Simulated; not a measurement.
# Li8Cd8P8, a composed functional: a self-consistent calculation at fixed positions

Program: an electronic-structure code (development build), plane waves with its own PAW datasets. The cell is a crystal's, with a point defect. It was generated, and needn't be a real material. It carries a charge of +1 e.

## Input

Lengths are in Å, energies in eV and positions fractional. Keys for the starting density, mixing and convergence are left out.

```yaml
crystal:
  lattice:
    - [-0.14706, 6.138135, 6.176801]
    - [6.218507, -0.014087, 6.043827]
    - [6.244878, 6.031533, -0.040458]
  atoms:
    - { symbol: Li, position: [0.354801, 0.360047, 0.41253] }
    - { symbol: Li, position: [0.326992, 0.384558, 0.904913] }
    - { symbol: Li, position: [0.392796, 0.864556, 0.387738] }
    - { symbol: Li, position: [0.387071, 0.875122, 0.828657] }
    - { symbol: Li, position: [0.851807, 0.406161, 0.386303] }
    - { symbol: Li, position: [0.854833, 0.357822, 0.878167] }
    - { symbol: Cd, position: [0.86841, 0.885692, 0.414222] }
    - { symbol: Li, position: [0.875319, 0.898515, 0.903246] }
    - { symbol: Li, position: [0.092862, 0.167826, 0.148863] }
    - { symbol: Cd, position: [0.091719, 0.145816, 0.602789] }
    - { symbol: Cd, position: [0.090607, 0.64172, 0.09822] }
    - { symbol: Cd, position: [0.135012, 0.591013, 0.607517] }
    - { symbol: Cd, position: [0.605232, 0.137946, 0.180437] }
    - { symbol: Cd, position: [0.62472, 0.142523, 0.613401] }
    - { symbol: Cd, position: [0.623496, 0.607743, 0.124287] }
    - { symbol: Cd, position: [0.629779, 0.594542, 0.659928] }
    - { symbol: P, position: [0.007251, 0.972933, 0.040443] }
    - { symbol: P, position: [0.039429, 0.938215, 0.499255] }
    - { symbol: P, position: [0.993269, 0.507453, 0.985634] }
    - { symbol: P, position: [0.043458, 0.477176, 0.522168] }
    - { symbol: P, position: [0.524503, 0.018532, 0.97386] }
    - { symbol: P, position: [0.51101, 0.021072, 0.495373] }
    - { symbol: P, position: [0.540038, 0.477411, 0.006216] }
    - { symbol: P, position: [0.499867, 0.502222, 0.487919] }
kpoints:
  mp_grid: { grid: [3, 3, 3], shift: [0.0, 0.5, 0.0] }
magnetization:
  spin_polarized: false
scf:
  occupations: { method: fermi_dirac }
  lower_state_search: "off"
hamiltonian:
  pseudopotentials: { kind: paw }
  xc: { exchange: rpbe, correlation: lda }
total_charge: 1
basis:
  ecutwfc: 420
```

## Result

- Free energy: -74409.4993 eV per cell, -3100.3958 eV per atom (its zero depends on the PAW datasets)
- Energy extrapolated to zero smearing: -74409.4118 eV per cell
- Valence electrons: 223
- k-points at the start of the run: 14
- Spin: not polarised

Electrons near each atom are the smooth valence density's integral over a sphere (radii in Å: Li 1.40, Cd 1.40, P 1.39). The spheres may overlap, only waves up to 11 Å⁻¹ are summed, and the values aren't ionic charges.

| Atom | Electrons |
|---|---|
| Li 1 | 2.98 |
| Li 2 | 2.65 |
| Li 3 | 2.60 |
| Li 4 | 2.59 |
| Li 5 | 2.59 |
| Li 6 | 2.83 |
| Cd 7 | 18.97 |
| Li 8 | 2.78 |
| Li 9 | 2.66 |
| Cd 10 | 18.75 |
| Cd 11 | 18.85 |
| Cd 12 | 19.22 |
| Cd 13 | 18.98 |
| Cd 14 | 18.86 |
| Cd 15 | 18.85 |
| Cd 16 | 18.74 |
| P 17 | 4.50 |
| P 18 | 4.75 |
| P 19 | 4.59 |
| P 20 | 5.10 |
| P 21 | 4.36 |
| P 22 | 4.84 |
| P 23 | 4.76 |
| P 24 | 4.58 |

Long-wave Fourier components of the smooth valence density, as the integral over the cell of the density times exp(-iG·r), in electrons:

| h k l | d, Å | Re | Im |
|---|---|---|---|
| 1 0 0 | 7.277 | 2.51 | 27.1 |
| 0 0 1 | 7.111 | -29.8 | 0.58 |
| 0 1 0 | 7.072 | -8.92 | 11.3 |
| 1 1 1 | 7.053 | 21.2 | -8.42 |
| 0 1 1 | 6.303 | -10.4 | 1.64 |
| 1 1 0 | 6.128 | 2.67 | 33.7 |
| 1 0 1 | 6.090 | -0.79 | 3.95 |
| 1 0 -1 | 4.456 | -25.2 | -3.33 |
| 1 -1 0 | 4.422 | -0.45 | -4.79 |
| 2 1 1 | 4.352 | 24.2 | 13.8 |
| 1 1 2 | 4.338 | -2.15 | 11.9 |
| 1 2 1 | 4.334 | 24.8 | -1.63 |
| 0 1 -1 | 4.288 | -28.5 | 18.4 |
| 1 -1 -1 | 3.834 | -5.80 | -14.2 |

This state isn't known to be the ground state.
